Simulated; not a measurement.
# Ce4Co2Si6, r2SCAN: a self-consistent calculation at fixed positions

Program: an electronic-structure code (development build), plane waves with its own PAW datasets. The cell matches entry 1005037 of the Crystallography Open Database, at 1.042 times its volume per atom.

## Input

Lengths are in Å, energies in eV and positions fractional. Keys for the starting density, mixing and convergence are left out.

```yaml
crystal:
  lattice:
    - [8.216238, 0.0, 0.0]
    - [-4.108119, 7.115471, 0.0]
    - [0.0, 0.0, 4.255127]
  atoms:
    - { symbol: Ce, position: [0.0, 0.0, 0.0] }
    - { symbol: Ce, position: [0.5, 0.0, 0.0] }
    - { symbol: Ce, position: [0.5, 0.5, 0.0] }
    - { symbol: Ce, position: [0.0, 0.5, 0.0] }
    - { symbol: Co, position: [0.3333, 0.6667, 0.5] }
    - { symbol: Co, position: [0.6666, 0.3333, 0.5] }
    - { symbol: Si, position: [0.1702, 0.3403, 0.5] }
    - { symbol: Si, position: [0.8299, 0.1702, 0.5] }
    - { symbol: Si, position: [0.6597, 0.8299, 0.5] }
    - { symbol: Si, position: [0.8298, 0.6597, 0.5] }
    - { symbol: Si, position: [0.1701, 0.8298, 0.5] }
    - { symbol: Si, position: [0.3403, 0.1701, 0.5] }
kpoints:
  mp_grid: { grid: [3, 3, 4], shift: [0.0, 0.0, 0.0] }
magnetization:
  spin_polarized: false
scf:
  occupations: { method: cold, width: 0.0199 }
  lower_state_search: standard
hamiltonian:
  pseudopotentials: { kind: paw }
  xc: r2scan
basis:
  ecutwfc: 500
```

## Result

- Free energy: -40464.3482 eV per cell, -3372.0290 eV per atom (its zero depends on the PAW datasets)
- Energy extrapolated to zero smearing: -40464.3481 eV per cell
- Valence electrons: 106
- k-points at the start of the run: 15
- Spin: not polarised

Electrons near each atom are the smooth valence density's integral over a sphere (radii in Å: Ce 1.40, Co 1.39, Si 1.40). The spheres may overlap, only waves up to 11 Å⁻¹ are summed, and the values aren't ionic charges.

| Atom | Electrons |
|---|---|
| Ce 1 | 9.23 |
| Ce 2 | 9.27 |
| Ce 3 | 9.27 |
| Ce 4 | 9.27 |
| Co 5 | 16.84 |
| Co 6 | 16.84 |
| Si 7 | 3.53 |
| Si 8 | 3.52 |
| Si 9 | 3.52 |
| Si 10 | 3.53 |
| Si 11 | 3.53 |
| Si 12 | 3.53 |

Long-wave Fourier components of the smooth valence density, as its integral over the cell times exp(-iG·r), in electrons:

| h k l | d, Å | Re | Im |
|---|---|---|---|
| 0 1 0 | 7.115 | -13.3 | 0.00 |
| 1 0 0 | 7.115 | -13.3 | -0.01 |
| 1 -1 0 | 7.115 | -13.3 | -0.01 |
| 0 0 1 | 4.255 | -13.5 | 0.00 |
| 1 1 0 | 4.108 | 24.7 | 0.01 |
| 1 -2 0 | 4.108 | 24.7 | 0.01 |
| 2 -1 0 | 4.108 | 24.7 | 0.02 |
| 0 1 1 | 3.652 | 12.4 | 0.00 |
| 0 1 -1 | 3.652 | 12.4 | 0.00 |
| 1 0 1 | 3.652 | 12.4 | 0.00 |
| 1 0 -1 | 3.652 | 12.4 | 0.00 |
| 1 -1 1 | 3.652 | 12.4 | 0.00 |
| 1 -1 -1 | 3.652 | 12.4 | 0.00 |
| 0 2 0 | 3.558 | 4.61 | 0.00 |

This state isn't known to be the ground state.
